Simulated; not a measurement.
# SnMn3N, HSE06: a self-consistent calculation at fixed positions

Program: an electronic-structure code (development build), plane waves with its own PAW datasets. The cell is strained, with displaced atoms. It was generated, and needn't be a real material.

## Input

Lengths are in Å, energies in eV and positions fractional. Keys for the starting density, mixing and convergence are left out.

```yaml
crystal:
  lattice:
    - [3.872802, -0.063659, 0.097304]
    - [-0.063659, 3.974124, 0.026407]
    - [0.097304, 0.026407, 3.947664]
  atoms:
    - { symbol: Sn, position: [0.967648, 0.034731, 0.029698] }
    - { symbol: Mn, position: [0.956578, 0.515102, 0.464267], spin: 4.5 }
    - { symbol: Mn, position: [0.480742, 0.019199, 0.496303], spin: -4.5 }
    - { symbol: Mn, position: [0.469809, 0.488719, 0.00689], spin: 4.5 }
    - { symbol: "N", position: [0.470326, 0.50346, 0.507766] }
kpoints:
  mp_grid: { grid: [5, 5, 5], shift: [0, 0, 0] }
magnetization:
  spin_polarized: true
scf:
  occupations: { method: fermi_dirac }
hamiltonian:
  pseudopotentials: { kind: paw }
  xc: hse06
basis:
  ecutwfc: 420
```

## Result

- Free energy: -18106.0055 eV per cell, -3621.2011 eV per atom (its zero depends on the PAW datasets)
- Energy extrapolated to zero smearing: -18105.9814 eV per cell
- Valence electrons: 64
- k-points at the start of the run: 63
- Spin: collinear
- Total spin moment of the cell: about 3.5 μB

Electrons near each atom are the smooth valence density's integral over a sphere (radii in Å: Sn 1.40, Mn 1.40, N 1.02). The spheres may overlap, only waves up to 11 Å⁻¹ are summed, and the values aren't ionic charges. The spin moments are the program's own, from other spheres that don't overlap.

| Atom | Electrons | Spin moment, μB |
|---|---|---|
| Sn 1 | 12.72 | -0.03 |
| Mn 2 | 15.10 | 3.08 |
| Mn 3 | 14.96 | -3.20 |
| Mn 4 | 14.98 | 3.23 |
| N 5 | 5.23 | -0.03 |

Long-wave Fourier components of the smooth valence density, as its integral over the cell times exp(-iG·r), in electrons:

| h k l | d, Å | Re | Im |
|---|---|---|---|
| 0 1 0 | 3.972 | -6.15 | -3.27 |
| 0 0 1 | 3.944 | -5.80 | -5.15 |
| 1 0 0 | 3.868 | -6.17 | 0.80 |
| 1 0 1 | 2.833 | 2.18 | -4.28 |
| 0 1 1 | 2.819 | 0.29 | -1.26 |
| 1 -1 0 | 2.818 | 1.11 | -0.98 |
| 0 1 -1 | 2.779 | 0.58 | -2.99 |
| 1 1 0 | 2.727 | 0.62 | 1.21 |
| 1 0 -1 | 2.695 | 0.38 | 1.78 |
| 1 -1 1 | 2.322 | 27.6 | 8.79 |
| 1 1 1 | 2.292 | 28.2 | 3.89 |
| 1 -1 -1 | 2.265 | 27.5 | 7.21 |
| 1 1 -1 | 2.197 | 27.6 | 2.36 |
| 0 2 0 | 1.986 | 28.8 | -4.41 |

This state isn't known to be the ground state.
